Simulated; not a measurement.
# O4F4In4, r2SCAN: a self-consistent calculation at fixed positions

Program: an electronic-structure code (development build), plane waves with its own PAW datasets. The cell is a slab in vacuum. It was generated, and needn't be a real material.

## Input

Lengths are in Å, energies in eV and positions fractional. Keys for the starting density, mixing and convergence are left out.

```yaml
crystal:
  lattice:
    - [6.094872, 0.0, 0.0]
    - [1.899258, 4.941215, 0.0]
    - [0.0, 0.0, 13.06228]
  atoms:
    - { symbol: O, position: [0.811273, 0.491873, 0.247797] }
    - { symbol: O, position: [0.392714, 0.648773, 0.349039] }
    - { symbol: O, position: [0.794758, 0.003369, 0.257043] }
    - { symbol: O, position: [0.219788, 0.834094, 0.161922] }
    - { symbol: F, position: [0.082712, 0.424923, 0.072331] }
    - { symbol: F, position: [0.594131, 0.924834, 0.070817] }
    - { symbol: F, position: [0.582925, 0.427056, 0.07805] }
    - { symbol: F, position: [0.301228, 0.247748, 0.256781] }
    - { symbol: In, position: [0.259309, 0.654255, 0.010204] }
    - { symbol: In, position: [0.531466, 0.842448, 0.228173] }
    - { symbol: In, position: [0.919086, 0.180597, 0.13779] }
    - { symbol: In, position: [0.068248, 0.656098, 0.276404] }
kpoints:
  mp_grid: { grid: [3, 4, 1], shift: [0.5, 0.5, 0.0] }
magnetization:
  spin_polarized: false
scf:
  occupations: { method: gaussian, width: 0.0421 }
  lower_state_search: "off"
hamiltonian:
  pseudopotentials: { kind: paw }
  xc: r2scan
basis:
  ecutwfc: 500
```

## Result

- Free energy: -27957.0129 eV per cell, -2329.7511 eV per atom (its zero depends on the PAW datasets)
- Energy extrapolated to zero smearing: -27957.0035 eV per cell
- Valence electrons: 104
- k-points at the start of the run: 6
- Spin: not polarised

Electrons near each atom are the smooth valence density's integral over a sphere (radii in Å: O 0.95, F 0.96, In 1.40). The spheres may overlap, only waves up to 11 Å⁻¹ are summed, and the values aren't ionic charges.

| Atom | Electrons |
|---|---|
| O 1 | 5.69 |
| O 2 | 5.44 |
| O 3 | 5.71 |
| O 4 | 5.75 |
| F 5 | 6.76 |
| F 6 | 6.69 |
| F 7 | 6.74 |
| F 8 | 6.75 |
| In 9 | 11.38 |
| In 10 | 11.69 |
| In 11 | 11.57 |
| In 12 | 11.69 |

Long-wave Fourier components of the smooth valence density, as its integral over the cell times exp(-iG·r), in electrons:

| h k l | d, Å | Re | Im |
|---|---|---|---|
| 0 0 1 | 13.062 | 37.8 | -73.0 |
| 0 0 2 | 6.531 | -22.4 | -26.7 |
| 1 0 0 | 5.689 | 0.39 | -8.64 |
| 1 0 1 | 5.216 | 0.10 | -5.82 |
| 1 0 -1 | 5.216 | 1.09 | -1.12 |
| 0 1 0 | 4.941 | -7.58 | 15.5 |
| 1 1 0 | 4.646 | 5.55 | 1.48 |
| 0 1 1 | 4.622 | 6.05 | 0.18 |
| 0 1 -1 | 4.622 | -12.4 | -0.14 |
| 1 1 1 | 4.377 | 4.54 | 0.93 |
| 1 1 -1 | 4.377 | 8.05 | -2.99 |
| 0 0 3 | 4.354 | 6.49 | 6.63 |
| 1 0 2 | 4.290 | 1.81 | -10.2 |
| 1 0 -2 | 4.290 | -11.4 | -3.47 |

This state isn't known to be the ground state.
